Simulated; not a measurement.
# Pd2H8Cs4, a composed functional: a self-consistent calculation at fixed positions

Program: an electronic-structure code (development build), plane waves with its own PAW datasets. The cell is a known structure type with other elements put in, at an estimated volume. It was generated, and needn't be a real material.

## Input

Lengths are in Å, energies in eV and positions fractional. Keys for the starting density, mixing and convergence are left out.

```yaml
crystal:
  lattice:
    - [6.020743, 0.0, 0.0]
    - [0.0, 6.020743, 0.0]
    - [0.0, 0.0, 8.777452]
  atoms:
    - { symbol: Pd, position: [0.0, 0.0, 0.0] }
    - { symbol: Pd, position: [0.5, 0.5, 0.5] }
    - { symbol: H, position: [0.2023, 0.2023, 0.0] }
    - { symbol: H, position: [0.2977, 0.7023, 0.5] }
    - { symbol: H, position: [0.7977, 0.7977, 0.0] }
    - { symbol: H, position: [0.7023, 0.2977, 0.5] }
    - { symbol: H, position: [0.0, 0.0, 0.1971] }
    - { symbol: H, position: [0.5, 0.5, 0.6971] }
    - { symbol: H, position: [0.5, 0.5, 0.3029] }
    - { symbol: H, position: [0.0, 0.0, 0.8029] }
    - { symbol: Cs, position: [0.0, 0.5, 0.25] }
    - { symbol: Cs, position: [0.0, 0.5, 0.75] }
    - { symbol: Cs, position: [0.5, 0.0, 0.25] }
    - { symbol: Cs, position: [0.5, 0.0, 0.75] }
kpoints:
  mp_grid: { grid: [3, 3, 2], shift: [0.5, 0.5, 0.0] }
magnetization:
  spin_polarized: false
scf:
  occupations: { method: fermi_dirac }
  lower_state_search: "off"
hamiltonian:
  pseudopotentials: { kind: paw }
  xc: { exchange: rpw86, correlation: lyp }
basis:
  ecutwfc: 420
```

## Result

- Free energy: -37047.3230 eV per cell, -2646.2374 eV per atom (its zero depends on the PAW datasets)
- Energy extrapolated to zero smearing: -37047.3230 eV per cell
- Valence electrons: 80
- k-points at the start of the run: 6
- Spin: not polarised

Electrons near each atom are the smooth valence density's integral over a sphere (radii in Å: Pd 1.40, H 0.66, Cs 1.40). The spheres may overlap, only waves up to 11 Å⁻¹ are summed, and the values aren't ionic charges.

| Atom | Electrons |
|---|---|
| Pd 1 | 17.45 |
| Pd 2 | 17.45 |
| H 3 | 0.68 |
| H 4 | 0.68 |
| H 5 | 0.68 |
| H 6 | 0.68 |
| H 7 | 0.68 |
| H 8 | 0.68 |
| H 9 | 0.68 |
| H 10 | 0.68 |
| Cs 11 | 6.66 |
| Cs 12 | 6.66 |
| Cs 13 | 6.66 |
| Cs 14 | 6.66 |

Long-wave Fourier components of the smooth valence density, as its integral over the cell times exp(-iG·r), in electrons:

| h k l | d, Å | Re | Im |
|---|---|---|---|
| 0 1 1 | 4.965 | 32.9 | 0.00 |
| 0 1 -1 | 4.965 | 32.9 | 0.00 |
| 1 0 1 | 4.965 | 32.9 | 0.00 |
| 1 0 -1 | 4.965 | 32.9 | 0.00 |
| 0 0 2 | 4.389 | 9.10 | 0.00 |
| 1 1 0 | 4.257 | 12.7 | 0.00 |
| 1 -1 0 | 4.257 | 12.7 | 0.00 |
| 1 1 1 | 3.830 | -3.29 | 0.00 |
| 1 1 -1 | 3.830 | -3.29 | 0.00 |
| 1 -1 1 | 3.830 | 3.29 | 0.00 |
| 1 -1 -1 | 3.830 | 3.29 | 0.00 |
| 1 1 2 | 3.056 | 33.7 | 0.00 |
| 1 1 -2 | 3.056 | 33.7 | 0.00 |
| 1 -1 2 | 3.056 | 33.7 | 0.00 |

This state isn't known to be the ground state.
